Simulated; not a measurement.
# Ca2Sb4C4Si, r2SCAN: a self-consistent calculation at fixed positions

Program: an electronic-structure code (development build), plane waves with its own PAW datasets. The cell is a crystal's, with a point defect. It was generated, and needn't be a real material.

## Input

Lengths are in Å, energies in eV and positions fractional. Keys for the starting density, mixing and convergence are left out.

```yaml
crystal:
  lattice:
    - [1.924578, 3.358014, 0.003955]
    - [-1.968382, 3.383304, 0.049359]
    - [-0.196513, 0.133226, 16.536787]
  atoms:
    - { symbol: Ca, position: [0.00598, 0.976241, 0.491329] }
    - { symbol: Ca, position: [0.024708, 0.945041, 0.995543] }
    - { symbol: Sb, position: [0.640036, 0.698404, 0.336122] }
    - { symbol: Sb, position: [0.28921, 0.355995, 0.828365] }
    - { symbol: Sb, position: [0.664826, 0.696323, 0.184313] }
    - { symbol: Sb, position: [0.293377, 0.365424, 0.677423] }
    - { symbol: C, position: [0.340669, 0.364665, 0.411727] }
    - { symbol: C, position: [0.673468, 0.617717, 0.8895] }
    - { symbol: C, position: [0.319835, 0.353542, 0.117309] }
    - { symbol: C, position: [0.679767, 0.699532, 0.592053] }
    - { symbol: Si, position: [0.988306, 0.021701, 0.20849] }
kpoints:
  mp_grid: { grid: [5, 5, 1], shift: [0.0, 0.5, 0.0] }
magnetization:
  spin_polarized: false
scf:
  occupations: { method: gaussian, width: 0.1023 }
  lower_state_search: "off"
hamiltonian:
  pseudopotentials: { kind: paw }
  xc: r2scan
total_charge: -1
basis:
  ecutwfc: 500
```

## Result

- Free energy: -31258.9155 eV per cell, -2841.7196 eV per atom (its zero depends on the PAW datasets)
- Energy extrapolated to zero smearing: -31258.8882 eV per cell
- Valence electrons: 101
- k-points at the start of the run: 13
- Spin: not polarised

Electrons near each atom are the smooth valence density's integral over a sphere (radii in Å: Ca 1.40, Sb 1.40, C 1.06, Si 1.40). The spheres may overlap, only waves up to 11 Å⁻¹ are summed, and the values aren't ionic charges.

| Atom | Electrons |
|---|---|
| Ca 1 | 8.52 |
| Ca 2 | 8.39 |
| Sb 3 | 13.20 |
| Sb 4 | 13.23 |
| Sb 5 | 13.86 |
| Sb 6 | 13.12 |
| C 7 | 3.45 |
| C 8 | 3.46 |
| C 9 | 3.44 |
| C 10 | 3.31 |
| Si 11 | 4.10 |

Long-wave Fourier components of the smooth valence density, as its integral over the cell times exp(-iG·r), in electrons:

| h k l | d, Å | Re | Im |
|---|---|---|---|
| 0 0 1 | 16.532 | -0.92 | -3.93 |
| 0 0 2 | 8.266 | -12.5 | 2.26 |
| 0 0 3 | 5.511 | -4.37 | 1.25 |
| 0 0 4 | 4.133 | -8.91 | 7.16 |
| 0 1 0 | 3.389 | -11.7 | 6.49 |
| 1 1 0 | 3.370 | -13.5 | 2.46 |
| 1 0 0 | 3.352 | -7.47 | -3.90 |
| 0 1 1 | 3.339 | 23.9 | -7.55 |
| 1 1 1 | 3.312 | -21.4 | -0.87 |
| 0 0 5 | 3.306 | 4.77 | -1.50 |
| 0 1 -1 | 3.302 | -24.1 | 5.64 |
| 1 0 -1 | 3.293 | -22.9 | -5.37 |
| 1 1 -1 | 3.292 | 22.7 | 2.32 |
| 1 0 1 | 3.277 | 26.5 | 2.32 |

This state isn't known to be the ground state.
